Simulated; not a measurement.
# Mo4Se8Ga, a composed functional: a self-consistent calculation at fixed positions

Program: an electronic-structure code (development build), plane waves with its own PAW datasets. The cell matches entry 4003986 of the Crystallography Open Database, at 0.976 times its volume per atom.

## Input

Lengths are in Å, energies in eV and positions fractional. Keys for the starting density, mixing and convergence are left out.

```yaml
crystal:
  lattice:
    - [0.0, 5.03960941, 5.03960941]
    - [5.03960941, 0.0, 5.03960941]
    - [5.03960941, 5.03960941, 0.0]
  atoms:
    - { symbol: Mo, position: [0.39925, 0.39925, 0.39925] }
    - { symbol: Mo, position: [0.80225, 0.39925, 0.39925] }
    - { symbol: Mo, position: [0.39925, 0.39925, 0.80225] }
    - { symbol: Mo, position: [0.39925, 0.80225, 0.39925] }
    - { symbol: Se, position: [0.63624, 0.63624, 0.63624] }
    - { symbol: Se, position: [0.09128, 0.63624, 0.63624] }
    - { symbol: Se, position: [0.63624, 0.63624, 0.09128] }
    - { symbol: Se, position: [0.63624, 0.09128, 0.63624] }
    - { symbol: Se, position: [0.13655, 0.13655, 0.13655] }
    - { symbol: Se, position: [0.59035, 0.13655, 0.13655] }
    - { symbol: Se, position: [0.13655, 0.13655, 0.59035] }
    - { symbol: Se, position: [0.13655, 0.59035, 0.13655] }
    - { symbol: Ga, position: [0.0, 0.0, 0.0] }
kpoints:
  mp_grid: { grid: [3, 3, 3], shift: [0.0, 0.0, 0.0] }
magnetization:
  spin_polarized: false
scf:
  occupations: { method: fermi_dirac }
  lower_state_search: "off"
hamiltonian:
  pseudopotentials: { kind: paw }
  xc: { exchange: rpbe, correlation: none }
basis:
  ecutwfc: 420
```

## Result

- Free energy: -66801.5905 eV per cell, -5138.5839 eV per atom (its zero depends on the PAW datasets)
- Energy extrapolated to zero smearing: -66801.4701 eV per cell
- Valence electrons: 197
- k-points at the start of the run: 4
- Spin: not polarised

Electrons near each atom are the smooth valence density's integral over a sphere (radii in Å: Mo 1.40, Se 1.40, Ga 1.40). The spheres may overlap, only waves up to 11 Å⁻¹ are summed, and the values aren't ionic charges.

| Atom | Electrons |
|---|---|
| Mo 1 | 12.88 |
| Mo 2 | 12.88 |
| Mo 3 | 12.88 |
| Mo 4 | 12.88 |
| Se 5 | 15.35 |
| Se 6 | 15.35 |
| Se 7 | 15.35 |
| Se 8 | 15.35 |
| Se 9 | 15.22 |
| Se 10 | 15.22 |
| Se 11 | 15.22 |
| Se 12 | 15.22 |
| Ga 13 | 12.26 |

Long-wave Fourier components of the smooth valence density, as its integral over the cell times exp(-iG·r), in electrons:

| h k l | d, Å | Re | Im |
|---|---|---|---|
| 0 0 1 | 5.819 | -13.2 | -9.79 |
| 0 1 0 | 5.819 | -13.2 | -9.79 |
| 1 0 0 | 5.819 | -13.2 | -9.79 |
| 1 1 1 | 5.819 | -13.2 | 9.79 |
| 0 1 1 | 5.040 | 8.85 | 0.00 |
| 1 0 1 | 5.040 | 8.85 | 0.00 |
| 1 1 0 | 5.040 | 8.85 | 0.00 |
| 0 1 -1 | 3.563 | 15.0 | 0.00 |
| 1 0 -1 | 3.563 | 15.0 | 0.00 |
| 1 1 2 | 3.563 | 15.0 | 0.00 |
| 1 -1 0 | 3.563 | 15.0 | 0.00 |
| 1 2 1 | 3.563 | 15.0 | 0.00 |
| 2 1 1 | 3.563 | 15.0 | 0.00 |
| 0 1 2 | 3.039 | 15.6 | -10.3 |

This state isn't known to be the ground state.
